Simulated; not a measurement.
# S6Ba2Ag2La2, a composed functional: a self-consistent calculation at fixed positions

Program: an electronic-structure code (development build), plane waves with its own PAW datasets. The cell is a known structure type with other elements put in, at an estimated volume. It was generated, and needn't be a real material.

## Input

Lengths are in Å, energies in eV and positions fractional. Keys for the starting density, mixing and convergence are left out.

```yaml
crystal:
  lattice:
    - [0.0, 4.074523, 0.0]
    - [8.800726, -2.037262, 0.0]
    - [1.976732, 0.0, -8.408054]
  atoms:
    - { symbol: S, position: [0.5, 0.0, 0.5] }
    - { symbol: S, position: [0.6764, 0.3528, 0.6986] }
    - { symbol: S, position: [0.3236, 0.6472, 0.3014] }
    - { symbol: S, position: [0.0, 0.0, 0.0] }
    - { symbol: S, position: [0.3263, 0.6526, 0.8683] }
    - { symbol: S, position: [0.6737, 0.3474, 0.1317] }
    - { symbol: Ba, position: [0.136, 0.272, 0.4315] }
    - { symbol: Ba, position: [0.864, 0.728, 0.5685] }
    - { symbol: Ag, position: [0.5138, 0.0276, 0.7911] }
    - { symbol: Ag, position: [0.4862, 0.9724, 0.2089] }
    - { symbol: La, position: [0.1638, 0.3276, 0.9195] }
    - { symbol: La, position: [0.8362, 0.6724, 0.0805] }
kpoints:
  mp_grid: { grid: [5, 2, 2], shift: [0.5, 0.5, 0.0] }
magnetization:
  spin_polarized: false
scf:
  occupations: { method: fermi_dirac }
  lower_state_search: "off"
hamiltonian:
  pseudopotentials: { kind: paw }
  xc:
    exchange: { pbe: { weight: 1.0, kappa: 1.172, mu: 0.1554 } }
    correlation: pbe
total_charge: -2
basis:
  ecutwfc: 420
```

## Result

- Free energy: -44575.8168 eV per cell, -3714.6514 eV per atom (its zero depends on the PAW datasets)
- Energy extrapolated to zero smearing: -44575.7198 eV per cell
- Valence electrons: 118
- k-points at the start of the run: 10
- Spin: not polarised

Electrons near each atom are the smooth valence density's integral over a sphere (radii in Å: S 1.32, Ba 1.40, Ag 1.40, La 1.40). The spheres may overlap, only waves up to 11 Å⁻¹ are summed, and the values aren't ionic charges.

| Atom | Electrons |
|---|---|
| S 1 | 5.40 |
| S 2 | 5.43 |
| S 3 | 5.43 |
| S 4 | 5.41 |
| S 5 | 5.47 |
| S 6 | 5.47 |
| Ba 7 | 7.44 |
| Ba 8 | 7.44 |
| Ag 9 | 18.02 |
| Ag 10 | 18.02 |
| La 11 | 8.41 |
| La 12 | 8.41 |

Long-wave Fourier components of the smooth valence density, as its integral over the cell times exp(-iG·r), in electrons:

| h k l | d, Å | Re | Im |
|---|---|---|---|
| 0 1 0 | 8.567 | 22.2 | 0.00 |
| 0 0 1 | 8.408 | 14.2 | 0.00 |
| 0 1 1 | 6.833 | 9.84 | 0.00 |
| 0 1 -1 | 5.413 | -6.29 | 0.00 |
| 0 2 0 | 4.284 | 14.0 | 0.00 |
| 0 2 1 | 4.228 | 14.0 | 0.00 |
| 0 0 2 | 4.204 | -11.7 | 0.00 |
| 0 1 2 | 4.170 | -8.09 | 0.00 |
| 1 -1 0 | 3.964 | -23.7 | 0.00 |
| 1 0 0 | 3.964 | -23.7 | 0.00 |
| 1 0 1 | 3.661 | -4.34 | 0.00 |
| 1 -1 -1 | 3.661 | -4.34 | 0.00 |
| 0 2 -1 | 3.506 | 3.83 | 0.00 |
| 0 1 -2 | 3.473 | -24.7 | 0.00 |

This state isn't known to be the ground state.
